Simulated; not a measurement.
# MnPd2, r2SCAN: a self-consistent calculation at fixed positions

Program: an electronic-structure code (development build), plane waves with its own PAW datasets. The cell is a crystal's, with a point defect. It was generated, and needn't be a real material.

## Input

Lengths are in Å, energies in eV and positions fractional. Keys for the starting density, mixing and convergence are left out.

```yaml
crystal:
  lattice:
    - [-0.004113, 3.200956, 3.159208]
    - [3.154008, 0.003575, 3.15152]
    - [3.136923, 3.176183, 0.02066]
  atoms:
    - { symbol: Mn, position: [0.99133, 0.969799, 0.027595] }
    - { symbol: Pd, position: [0.282453, 0.242876, 0.24095] }
    - { symbol: Pd, position: [0.74858, 0.771681, 0.743688] }
kpoints:
  mp_grid: { grid: [5, 5, 5], shift: [0.0, 0.5, 0.0] }
magnetization:
  spin_polarized: false
scf:
  occupations: { method: fermi_dirac }
  lower_state_search: "off"
hamiltonian:
  pseudopotentials: { kind: paw }
  xc: r2scan
basis:
  ecutwfc: 500
```

## Result

- Free energy: -17871.5159 eV per cell, -5957.1720 eV per atom (its zero depends on the PAW datasets)
- Energy extrapolated to zero smearing: -17871.3589 eV per cell
- Valence electrons: 51
- k-points at the start of the run: 63
- Spin: not polarised

Electrons near each atom are the smooth valence density's integral over a sphere (radii in Å: Mn 1.40, Pd 1.40). The spheres may overlap, only waves up to 11 Å⁻¹ are summed, and the values aren't ionic charges.

| Atom | Electrons |
|---|---|
| Mn 1 | 14.12 |
| Pd 2 | 17.04 |
| Pd 3 | 17.05 |

Long-wave Fourier components of the smooth valence density, as its integral over the cell times exp(-iG·r), in electrons:

| h k l | d, Å | Re | Im |
|---|---|---|---|
| 1 0 0 | 3.662 | 8.61 | 0.91 |
| 1 1 1 | 3.656 | 11.6 | 0.80 |
| 0 1 0 | 3.651 | 13.6 | 2.05 |
| 0 0 1 | 3.624 | 11.4 | -1.96 |
| 1 0 1 | 3.187 | -13.5 | -0.08 |
| 0 1 1 | 3.147 | -13.3 | 0.11 |
| 1 1 0 | 3.145 | -13.5 | 6.05 |
| 2 1 1 | 2.248 | 25.3 | -2.26 |
| 1 -1 0 | 2.247 | 25.3 | -2.02 |
| 1 1 2 | 2.232 | 25.5 | -1.66 |
| 1 2 1 | 2.229 | 25.0 | -0.27 |
| 0 1 -1 | 2.228 | 24.8 | 1.34 |
| 1 0 -1 | 2.220 | 24.9 | -0.60 |
| 2 0 1 | 1.925 | 9.92 | -0.86 |

This state isn't known to be the ground state.
